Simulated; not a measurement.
# HoSrInTaO6, PBE: a self-consistent calculation at fixed positions

Program: an electronic-structure code (development build), plane waves with its own PAW datasets. The cell is a crystal's, with a point defect. It was generated, and needn't be a real material.

## Input

Lengths are in Å, energies in eV and positions fractional. Keys for the starting density, mixing and convergence are left out.

```yaml
crystal:
  lattice:
    - [-2.681733, 2.731661, 3.861933]
    - [2.785042, -2.725131, 3.939063]
    - [2.817517, 2.860924, -3.857095]
  atoms:
    - { symbol: Ho, position: [0.246296, 0.7545, 0.498206] }
    - { symbol: Sr, position: [0.752796, 0.249968, 0.492136] }
    - { symbol: In, position: [0.997361, 0.999623, 0.997738] }
    - { symbol: Ta, position: [0.498473, 0.503255, 0.989922] }
    - { symbol: O, position: [0.250331, 0.287209, 0.035117] }
    - { symbol: O, position: [0.750299, 0.71162, 0.963809] }
    - { symbol: O, position: [0.199523, 0.230116, 0.492695] }
    - { symbol: O, position: [0.269505, 0.769467, 0.967921] }
    - { symbol: O, position: [0.795074, 0.767503, 0.498544] }
    - { symbol: O, position: [0.727, 0.234264, 0.03074] }
kpoints:
  mp_grid: { grid: [4, 4, 5], shift: [0.5, 0.0, 0.0] }
magnetization:
  spin_polarized: false
scf:
  occupations: { method: fermi_dirac }
  lower_state_search: "off"
hamiltonian:
  pseudopotentials: { kind: paw }
  xc: pbe
basis:
  ecutwfc: 420
```

## Result

- Free energy: -33804.9431 eV per cell, -3380.4943 eV per atom (its zero depends on the PAW datasets)
- Energy extrapolated to zero smearing: -33804.5914 eV per cell
- Valence electrons: 93
- k-points at the start of the run: 40
- Spin: not polarised

Electrons near each atom are the smooth valence density's integral over a sphere (radii in Å: Ho 1.40, Sr 1.40, In 1.40, Ta 1.40, O 0.95). The spheres may overlap, only waves up to 11 Å⁻¹ are summed, and the values aren't ionic charges.

| Atom | Electrons |
|---|---|
| Ho 1 | 18.94 |
| Sr 2 | 8.12 |
| In 3 | 12.63 |
| Ta 4 | 12.08 |
| O 5 | 5.80 |
| O 6 | 5.85 |
| O 7 | 5.78 |
| O 8 | 5.84 |
| O 9 | 5.76 |
| O 10 | 5.83 |

Long-wave Fourier components of the smooth valence density, as its integral over the cell times exp(-iG·r), in electrons:

| h k l | d, Å | Re | Im |
|---|---|---|---|
| 0 1 0 | 4.608 | 1.07 | 10.3 |
| 1 0 0 | 4.544 | 2.98 | -9.96 |
| 0 1 -1 | 4.541 | 2.46 | -9.50 |
| 1 0 -1 | 4.488 | -4.08 | 10.5 |
| 0 0 1 | 4.053 | 5.41 | -0.04 |
| 1 1 -1 | 3.899 | 3.94 | 0.04 |
| 1 -1 0 | 3.862 | 5.31 | -0.51 |
| 1 1 0 | 2.840 | 22.7 | -0.29 |
| 1 -1 -1 | 2.798 | 21.0 | -0.03 |
| 1 -1 1 | 2.794 | 21.9 | 1.15 |
| 1 1 -2 | 2.782 | 20.6 | -1.52 |
| 0 2 -1 | 2.770 | 22.2 | -1.69 |
| 2 0 -1 | 2.719 | 20.7 | -0.06 |
| 0 1 1 | 2.444 | -4.28 | -8.39 |

This state isn't known to be the ground state.
